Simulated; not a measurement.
# GdBi2Si2, r2SCAN: a self-consistent calculation at fixed positions

Program: an electronic-structure code (development build), plane waves with its own PAW datasets. The cell is a known structure type with other elements put in, then strained and with its atoms displaced. It was generated, and needn't be a real material.

## Input

Lengths are in Å, energies in eV and positions fractional. Keys for the starting density, mixing and convergence are left out.

```yaml
crystal:
  lattice:
    - [2.39026, 4.108545, -0.03268]
    - [-2.324172, 4.07039, -0.008844]
    - [-0.0378, -0.038019, 7.461431]
  atoms:
    - { symbol: Gd, position: [0.019254, 0.009913, 0.016412] }
    - { symbol: Bi, position: [0.332666, 0.281969, 0.661274] }
    - { symbol: Bi, position: [0.687237, 0.669931, 0.360316] }
    - { symbol: Si, position: [0.363837, 0.315956, 0.258267] }
    - { symbol: Si, position: [0.779077, 0.558899, 0.755837] }
kpoints:
  mp_grid: { grid: [5, 5, 3], shift: [0.0, 0.0, 0.5] }
magnetization:
  spin_polarized: true
scf:
  occupations: { method: fermi_dirac }
hamiltonian:
  pseudopotentials: { kind: paw }
  xc: r2scan
basis:
  ecutwfc: 500
```

## Result

- Free energy: -35444.8293 eV per cell, -7088.9659 eV per atom (its zero depends on the PAW datasets)
- Energy extrapolated to zero smearing: -35444.7694 eV per cell
- Valence electrons: 56
- k-points at the start of the run: 38
- Spin: collinear
- Total spin moment of the cell: about 7.5 μB

Electrons near each atom are the smooth valence density's integral over a sphere (radii in Å: Gd 1.40, Bi 1.40, Si 1.40). The spheres may overlap, only waves up to 11 Å⁻¹ are summed, and the values aren't ionic charges. The spin moments are the program's own, from other spheres that don't overlap.

| Atom | Electrons | Spin moment, μB |
|---|---|---|
| Gd 1 | 15.56 | 7.12 |
| Bi 2 | 12.96 | 0.00 |
| Bi 3 | 12.86 | -0.01 |
| Si 4 | 3.14 | 0.03 |
| Si 5 | 3.30 | 0.02 |

Long-wave Fourier components of the smooth valence density, as its integral over the cell times exp(-iG·r), in electrons:

| h k l | d, Å | Re | Im |
|---|---|---|---|
| 0 0 1 | 7.461 | 0.42 | -0.57 |
| 1 0 0 | 4.113 | 2.72 | -0.48 |
| 1 1 0 | 4.089 | -3.53 | -3.49 |
| 0 1 0 | 4.056 | 3.02 | -3.06 |
| 0 0 2 | 3.730 | 2.36 | -1.38 |
| 1 0 -1 | 3.623 | 6.05 | -1.56 |
| 1 1 -1 | 3.601 | 27.2 | 1.95 |
| 1 0 1 | 3.581 | 27.0 | -3.47 |
| 1 1 1 | 3.571 | 10.7 | -3.73 |
| 0 1 1 | 3.569 | 27.4 | -1.28 |
| 0 1 -1 | 3.558 | 3.51 | -0.85 |
| 1 0 -2 | 2.782 | 24.4 | 1.70 |
| 1 1 -2 | 2.770 | 3.71 | -1.25 |
| 0 1 2 | 2.751 | -0.92 | -2.40 |

This state isn't known to be the ground state.
